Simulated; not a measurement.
# Li2ZrNO6, a composed functional: a self-consistent calculation at fixed positions

Program: an electronic-structure code (development build), plane waves with its own PAW datasets. The cell is a known structure type with other elements put in, at an estimated volume. It was generated, and needn't be a real material.

## Input

Lengths are in Å, energies in eV and positions fractional. Keys for the starting density, mixing and convergence are left out.

```yaml
crystal:
  lattice:
    - [2.413704, 4.180655, 0.0]
    - [-2.413704, 4.180655, 0.0]
    - [-2.413704, 1.393548, 4.30832]
  atoms:
    - { symbol: Li, position: [0.286, 0.428, 0.858] }
    - { symbol: Li, position: [0.765, 0.47, 0.295] }
    - { symbol: Zr, position: [0.0002, 0.9996, 0.0006] }
    - { symbol: "N", position: [0.4942, 0.0116, 0.4826] }
    - { symbol: O, position: [0.127, 0.162, 0.213] }
    - { symbol: O, position: [0.711, 0.914, 0.213] }
    - { symbol: O, position: [0.375, 0.498, 0.213] }
    - { symbol: O, position: [0.223, 0.16, 0.731] }
    - { symbol: O, position: [0.617, 0.492, 0.731] }
    - { symbol: O, position: [0.891, 0.886, 0.731] }
kpoints:
  mp_grid: { grid: [5, 5, 4], shift: [0.0, 0.5, 0.5] }
magnetization:
  spin_polarized: false
scf:
  occupations: { method: fermi_dirac, width: 0.0187 }
  lower_state_search: "off"
hamiltonian:
  pseudopotentials: { kind: paw }
  xc: { exchange: slater, correlation: lyp }
basis:
  ecutwfc: 420
```

## Result

- Free energy: -8076.4417 eV per cell, -807.6442 eV per atom (its zero depends on the PAW datasets)
- Energy extrapolated to zero smearing: -8076.4343 eV per cell
- Valence electrons: 59
- k-points at the start of the run: 50
- Spin: not polarised

Electrons near each atom are the smooth valence density's integral over a sphere (radii in Å: Li 1.40, Zr 1.40, N 1.02, O 0.95). The spheres may overlap, only waves up to 11 Å⁻¹ are summed, and the values aren't ionic charges.

| Atom | Electrons |
|---|---|
| Li 1 | 4.63 |
| Li 2 | 4.10 |
| Zr 3 | 12.36 |
| N 4 | 4.19 |
| O 5 | 5.62 |
| O 6 | 5.62 |
| O 7 | 5.62 |
| O 8 | 5.56 |
| O 9 | 5.56 |
| O 10 | 5.56 |

Long-wave Fourier components of the smooth valence density, as its integral over the cell times exp(-iG·r), in electrons:

| h k l | d, Å | Re | Im |
|---|---|---|---|
| 0 0 1 | 4.308 | 6.93 | -0.49 |
| 0 1 1 | 3.978 | 3.59 | -0.80 |
| 1 0 0 | 3.978 | 3.59 | -0.80 |
| 1 1 0 | 3.978 | 3.59 | 0.80 |
| 1 0 -1 | 3.510 | 9.58 | -4.30 |
| 1 1 1 | 3.510 | 9.58 | 4.30 |
| 0 1 0 | 3.510 | 9.58 | -4.30 |
| 0 1 2 | 2.557 | 6.77 | -0.55 |
| 1 0 1 | 2.557 | 6.77 | -0.55 |
| 1 1 -1 | 2.557 | 6.77 | 0.55 |
| 1 -1 -1 | 2.414 | -0.13 | -0.38 |
| 2 1 0 | 2.414 | -0.13 | 0.39 |
| 1 2 1 | 2.414 | -0.13 | -0.38 |
| 1 1 2 | 2.199 | 1.55 | 0.29 |

This state isn't known to be the ground state.
